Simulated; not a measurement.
# AlS, PBE: a self-consistent calculation at fixed positions

Program: an electronic-structure code (development build), plane waves with its own PAW datasets. The system is an isolated atom, molecule or cluster in a periodic box.

## Input

Lengths are in Å, energies in eV and positions fractional. Keys for the starting density, mixing and convergence are left out.

```yaml
crystal:
  lattice:
    - [9.534777, 0.0, 0.0]
    - [0.0, 6.566376, 0.0]
    - [0.0, 0.0, 10.404446]
  atoms:
    - { symbol: Al, position: [0.483366, 0.179526, 0.472441] }
    - { symbol: S, position: [0.379467, 0.11471, 0.287077] }
kpoints:
  mp_grid: { grid: [1, 1, 1], shift: [0.0, 0.0, 0.0] }
magnetization:
  spin_polarized: false
scf:
  occupations: { method: fermi_dirac }
  lower_state_search: "off"
hamiltonian:
  pseudopotentials: { kind: paw }
  xc: pbe
basis:
  ecutwfc: 420
```

## Result

- Free energy: -1437.2002 eV per cell, -718.6001 eV per atom (its zero depends on the PAW datasets)
- Energy extrapolated to zero smearing: -1437.0838 eV per cell
- Valence electrons: 9
- k-points at the start of the run: 1
- Spin: not polarised

Electrons near each atom are the smooth valence density's integral over a sphere (radii in Å: Al 1.40, S 1.32). The spheres may overlap, only waves up to 11 Å⁻¹ are summed, and the values aren't ionic charges.

| Atom | Electrons |
|---|---|
| Al 1 | 1.77 |
| S 2 | 5.10 |

Long-wave Fourier components of the smooth valence density, as its integral over the cell times exp(-iG·r), in electrons:

| h k l | d, Å | Re | Im |
|---|---|---|---|
| 0 0 1 | 10.404 | -3.65 | -6.11 |
| 1 0 0 | 9.535 | -6.45 | -4.18 |
| 1 0 1 | 7.029 | -0.82 | 5.23 |
| 1 0 -1 | 7.029 | 6.43 | -3.03 |
| 0 1 0 | 6.566 | 4.72 | -5.15 |
| 0 1 1 | 5.553 | -4.93 | -1.45 |
| 0 1 -1 | 5.553 | 1.78 | 5.87 |
| 1 1 0 | 5.408 | -5.59 | 1.23 |
| 1 -1 0 | 5.408 | -0.99 | -6.25 |
| 0 0 2 | 5.202 | -2.81 | 2.71 |
| 1 1 1 | 4.798 | 1.85 | 3.37 |
| 1 1 -1 | 4.798 | 1.70 | -5.55 |
| 1 -1 1 | 4.798 | -3.93 | 2.84 |
| 1 -1 -1 | 4.798 | 5.04 | 1.88 |

This state isn't known to be the ground state.
